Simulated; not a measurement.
# O8Al4Ca2, PBE: a self-consistent calculation at fixed positions

Program: an electronic-structure code (development build), plane waves with its own PAW datasets. The cell is strained, with displaced atoms. It was generated, and needn't be a real material.

## Input

Lengths are in Å, energies in eV and positions fractional. Keys for the starting density, mixing and convergence are left out.

```yaml
crystal:
  lattice:
    - [5.491081, -0.02593, 0.007878]
    - [-0.017561, 3.732066, -0.046803]
    - [-1.363791, -0.079562, 6.772001]
  atoms:
    - { symbol: O, position: [0.641755, 0.232055, 0.083319] }
    - { symbol: O, position: [0.368211, 0.748252, 0.922237] }
    - { symbol: O, position: [0.115295, 0.220432, 0.05998] }
    - { symbol: O, position: [0.880268, 0.738098, 0.935249] }
    - { symbol: Al, position: [0.341564, 0.245908, 0.888139] }
    - { symbol: Al, position: [0.676048, 0.770359, 0.118097] }
    - { symbol: Ca, position: [0.737945, 0.253299, 0.411507] }
    - { symbol: Ca, position: [0.262185, 0.750564, 0.566518] }
    - { symbol: O, position: [0.535858, 0.253675, 0.709467] }
    - { symbol: O, position: [0.432752, 0.71168, 0.293758] }
    - { symbol: O, position: [0.055698, 0.266632, 0.694024] }
    - { symbol: O, position: [0.942199, 0.757835, 0.30954] }
    - { symbol: Al, position: [0.832471, 0.236848, 0.865148] }
    - { symbol: Al, position: [0.149606, 0.774481, 0.125804] }
kpoints:
  mp_grid: { grid: [4, 5, 3], shift: [0.5, 0.5, 0.5] }
magnetization:
  spin_polarized: false
scf:
  occupations: { method: fermi_dirac }
  lower_state_search: "off"
hamiltonian:
  pseudopotentials: { kind: paw }
  xc: pbe
basis:
  ecutwfc: 420
```

## Result

- Free energy: -10343.6745 eV per cell, -738.8339 eV per atom (its zero depends on the PAW datasets)
- Energy extrapolated to zero smearing: -10343.6745 eV per cell
- Valence electrons: 80
- k-points at the start of the run: 30
- Spin: not polarised

Electrons near each atom are the smooth valence density's integral over a sphere (radii in Å: O 0.95, Al 1.40, Ca 1.40). The spheres may overlap, only waves up to 11 Å⁻¹ are summed, and the values aren't ionic charges.

| Atom | Electrons |
|---|---|
| O 1 | 5.97 |
| O 2 | 5.93 |
| O 3 | 5.98 |
| O 4 | 5.98 |
| Al 5 | 4.53 |
| Al 6 | 4.55 |
| Ca 7 | 8.72 |
| Ca 8 | 8.72 |
| O 9 | 5.87 |
| O 10 | 5.82 |
| O 11 | 5.83 |
| O 12 | 5.89 |
| Al 13 | 4.25 |
| Al 14 | 4.71 |

Long-wave Fourier components of the smooth valence density, as its integral over the cell times exp(-iG·r), in electrons:

| h k l | d, Å | Re | Im |
|---|---|---|---|
| 0 0 1 | 6.772 | 4.48 | -0.93 |
| 1 0 0 | 5.384 | -0.14 | -0.50 |
| 1 0 -1 | 4.686 | -7.01 | 1.24 |
| 1 0 1 | 3.862 | 8.83 | 0.61 |
| 0 1 0 | 3.731 | -0.27 | -0.03 |
| 0 0 2 | 3.386 | 3.20 | 1.28 |
| 0 1 -1 | 3.303 | -4.41 | 0.05 |
| 0 1 1 | 3.234 | 7.56 | -0.91 |
| 1 0 -2 | 3.159 | 11.0 | -0.80 |
| 1 -1 0 | 3.087 | -11.0 | -0.03 |
| 1 1 0 | 3.046 | 12.9 | 0.41 |
| 1 1 -1 | 2.926 | -10.2 | 2.49 |
| 1 -1 -1 | 2.912 | 9.18 | -0.10 |
| 1 -1 1 | 2.717 | 8.32 | -0.07 |

This state isn't known to be the ground state.
